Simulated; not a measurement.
# Tb3Pd3Mg3, PBE: a self-consistent calculation at fixed positions

Program: an electronic-structure code (development build), plane waves with its own PAW datasets. The cell is disordered. It was generated, and needn't be a real material.

## Input

Lengths are in Å, energies in eV and positions fractional. Keys for the starting density, mixing and convergence are left out.

```yaml
crystal:
  lattice:
    - [6.17585, 0.1185, 0.005218]
    - [0.455596, 6.857667, 0.14968]
    - [-0.419183, 0.042463, 4.881586]
  atoms:
    - { symbol: Tb, position: [0.72521, 0.414185, 0.498851] }
    - { symbol: Tb, position: [0.413153, 0.588744, 0.961419] }
    - { symbol: Tb, position: [0.047945, 0.905925, 0.639336] }
    - { symbol: Pd, position: [0.294075, 0.980811, 0.163282] }
    - { symbol: Mg, position: [0.702992, 0.064375, 0.157917] }
    - { symbol: Mg, position: [0.37242, 0.197077, 0.735991] }
    - { symbol: Mg, position: [0.872912, 0.700583, 0.106221] }
    - { symbol: Pd, position: [0.574873, 0.870236, 0.580747] }
    - { symbol: Pd, position: [0.009897, 0.271153, 0.98756] }
kpoints:
  mp_grid: { grid: [3, 3, 4], shift: [0.0, 0.0, 0.5] }
magnetization:
  spin_polarized: false
scf:
  occupations: { method: fermi_dirac }
  lower_state_search: "off"
hamiltonian:
  pseudopotentials: { kind: paw }
  xc: pbe
basis:
  ecutwfc: 420
```

## Result

- Free energy: -56507.6401 eV per cell, -6278.6267 eV per atom (its zero depends on the PAW datasets)
- Energy extrapolated to zero smearing: -56506.3740 eV per cell
- Valence electrons: 141
- k-points at the start of the run: 18
- Spin: not polarised

Electrons near each atom are the smooth valence density's integral over a sphere (radii in Å: Tb 1.40, Pd 1.40, Mg 1.40). The spheres may overlap, only waves up to 11 Å⁻¹ are summed, and the values aren't ionic charges.

| Atom | Electrons |
|---|---|
| Tb 1 | 16.92 |
| Tb 2 | 16.93 |
| Tb 3 | 16.95 |
| Pd 4 | 17.37 |
| Mg 5 | 9.17 |
| Mg 6 | 9.16 |
| Mg 7 | 9.04 |
| Pd 8 | 17.32 |
| Pd 9 | 17.26 |

Long-wave Fourier components of the smooth valence density, as its integral over the cell times exp(-iG·r), in electrons:

| h k l | d, Å | Re | Im |
|---|---|---|---|
| 0 1 0 | 6.846 | 19.3 | 3.78 |
| 1 0 0 | 6.131 | -6.19 | 2.20 |
| 0 0 1 | 4.880 | 10.1 | 7.00 |
| 1 1 0 | 4.781 | 5.60 | -26.6 |
| 1 -1 0 | 4.380 | 1.79 | -5.05 |
| 0 1 1 | 4.035 | -8.75 | -11.0 |
| 1 0 -1 | 3.991 | 2.41 | -21.0 |
| 0 1 -1 | 3.915 | -7.42 | -4.31 |
| 1 0 1 | 3.666 | 14.2 | -22.6 |
| 1 1 -1 | 3.495 | 4.73 | -6.51 |
| 0 2 0 | 3.423 | 8.94 | 16.5 |
| 1 -1 -1 | 3.402 | 9.52 | 8.23 |
| 1 1 1 | 3.340 | -6.05 | 3.03 |
| 1 -1 1 | 3.133 | -0.03 | 36.6 |

This state isn't known to be the ground state.
